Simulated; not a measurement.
# Ca4Hg2, PBE: a self-consistent calculation at fixed positions

Program: an electronic-structure code (development build), plane waves with its own PAW datasets. The cell is a known structure type with other elements put in, at an estimated volume. It was generated, and needn't be a real material.

## Input

Lengths are in Å, energies in eV and positions fractional. Keys for the starting density, mixing and convergence are left out.

```yaml
crystal:
  lattice:
    - [0.0, 4.555341, 0.0]
    - [4.555341, 0.0, 0.0]
    - [2.27767, 2.27767, -7.981497]
  atoms:
    - { symbol: Ca, position: [0.5, 0.0, 0.0] }
    - { symbol: Ca, position: [0.0, 0.5, 0.0] }
    - { symbol: Ca, position: [0.334, 0.334, 0.332] }
    - { symbol: Ca, position: [0.666, 0.666, 0.668] }
    - { symbol: Hg, position: [0.14, 0.14, 0.72] }
    - { symbol: Hg, position: [0.86, 0.86, 0.28] }
kpoints:
  mp_grid: { grid: [4, 4, 3], shift: [0.5, 0.5, 0.5] }
magnetization:
  spin_polarized: false
scf:
  occupations: { method: fermi_dirac }
  lower_state_search: "off"
hamiltonian:
  pseudopotentials: { kind: paw }
  xc: pbe
basis:
  ecutwfc: 420
```

## Result

- Free energy: -34895.5743 eV per cell, -5815.9290 eV per atom (its zero depends on the PAW datasets)
- Energy extrapolated to zero smearing: -34895.4515 eV per cell
- Valence electrons: 80
- k-points at the start of the run: 16
- Spin: not polarised

Electrons near each atom are the smooth valence density's integral over a sphere (radii in Å: Ca 1.40, Hg 1.40). The spheres may overlap, only waves up to 11 Å⁻¹ are summed, and the values aren't ionic charges.

| Atom | Electrons |
|---|---|
| Ca 1 | 8.57 |
| Ca 2 | 8.57 |
| Ca 3 | 8.43 |
| Ca 4 | 8.43 |
| Hg 5 | 18.67 |
| Hg 6 | 18.67 |

Long-wave Fourier components of the smooth valence density, as the integral over the cell of the density times exp(-iG·r), in electrons:

| h k l | d, Å | Re | Im |
|---|---|---|---|
| 0 0 1 | 7.981 | 2.16 | 0.00 |
| 0 1 0 | 4.380 | 12.9 | 0.00 |
| 1 0 0 | 4.380 | 12.9 | 0.00 |
| 0 1 1 | 4.380 | 12.9 | 0.00 |
| 1 0 1 | 4.380 | 12.9 | 0.00 |
| 0 0 2 | 3.991 | -21.4 | 0.00 |
| 0 1 -1 | 3.460 | -12.0 | 0.00 |
| 1 0 -1 | 3.460 | -12.0 | 0.00 |
| 0 1 2 | 3.460 | -12.0 | 0.00 |
| 1 0 2 | 3.460 | -12.0 | 0.00 |
| 1 -1 0 | 3.221 | 26.4 | 0.00 |
| 1 1 1 | 3.221 | 26.4 | 0.00 |
| 1 1 2 | 2.987 | -21.1 | 0.00 |
| 1 -1 1 | 2.987 | -21.1 | 0.00 |

This state isn't known to be the ground state.
